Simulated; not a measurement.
# O8Os2In2, a composed functional: a self-consistent calculation at fixed positions

Program: an electronic-structure code (development build), plane waves with its own PAW datasets. The cell is a known structure type with other elements put in, at an estimated volume. It was generated, and needn't be a real material.

## Input

Lengths are in Å, energies in eV and positions fractional. Keys for the starting density, mixing and convergence are left out.

```yaml
crystal:
  lattice:
    - [4.7487538, 0.0, 0.0]
    - [0.0, 5.67769166, 0.0]
    - [-0.12609556, 0.0, 5.06856485]
  atoms:
    - { symbol: O, position: [0.23977, 0.11908, 0.59863] }
    - { symbol: O, position: [0.76023, 0.11908, 0.90137] }
    - { symbol: O, position: [0.76023, 0.88092, 0.40137] }
    - { symbol: O, position: [0.23977, 0.88092, 0.09863] }
    - { symbol: O, position: [0.28482, 0.39701, 0.06319] }
    - { symbol: O, position: [0.71518, 0.39701, 0.43681] }
    - { symbol: O, position: [0.71518, 0.60299, 0.93681] }
    - { symbol: O, position: [0.28482, 0.60299, 0.56319] }
    - { symbol: Os, position: [0.5, 0.67397, 0.25] }
    - { symbol: Os, position: [0.5, 0.32603, 0.75] }
    - { symbol: In, position: [0.0, 0.17845, 0.25] }
    - { symbol: In, position: [0.0, 0.82155, 0.75] }
kpoints:
  mp_grid: { grid: [4, 3, 4], shift: [0.5, 0.0, 0.0] }
magnetization:
  spin_polarized: false
scf:
  occupations: { method: fermi_dirac, width: 0.0144 }
  lower_state_search: "off"
hamiltonian:
  pseudopotentials: { kind: paw }
  xc: { exchange: { rpbe: 0.24, slater: 0.76 }, correlation: pbe }
basis:
  ecutwfc: 420
```

## Result

- Free energy: -37552.6999 eV per cell, -3129.3917 eV per atom (its zero depends on the PAW datasets)
- Energy extrapolated to zero smearing: -37552.6960 eV per cell
- Valence electrons: 106
- k-points at the start of the run: 16
- Spin: not polarised

Electrons near each atom are the smooth valence density's integral over a sphere (radii in Å: O 0.95, Os 1.40, In 1.40). The spheres may overlap, only waves up to 11 Å⁻¹ are summed, and the values aren't ionic charges.

| Atom | Electrons |
|---|---|
| O 1 | 5.72 |
| O 2 | 5.72 |
| O 3 | 5.72 |
| O 4 | 5.72 |
| O 5 | 5.69 |
| O 6 | 5.69 |
| O 7 | 5.69 |
| O 8 | 5.69 |
| Os 9 | 15.67 |
| Os 10 | 15.67 |
| In 11 | 11.85 |
| In 12 | 11.85 |

Long-wave Fourier components of the smooth valence density, as its integral over the cell times exp(-iG·r), in electrons:

| h k l | d, Å | Re | Im |
|---|---|---|---|
| 0 1 0 | 5.678 | -4.19 | 0.00 |
| 1 0 0 | 4.747 | -7.80 | 0.00 |
| 0 1 1 | 3.781 | 6.33 | 0.00 |
| 0 1 -1 | 3.781 | -6.33 | 0.00 |
| 1 1 0 | 3.642 | 21.4 | 0.00 |
| 1 -1 0 | 3.642 | 21.4 | 0.00 |
| 1 1 -1 | 2.985 | 27.9 | 0.00 |
| 1 -1 -1 | 2.985 | -27.9 | 0.00 |
| 1 1 1 | 2.931 | -27.0 | 0.00 |
| 1 -1 1 | 2.931 | 27.0 | 0.00 |
| 0 2 0 | 2.839 | -12.7 | 0.00 |
| 0 0 2 | 2.534 | -11.5 | 0.00 |
| 0 2 1 | 2.477 | -7.01 | 0.00 |
| 0 2 -1 | 2.477 | 7.01 | 0.00 |

This state isn't known to be the ground state.
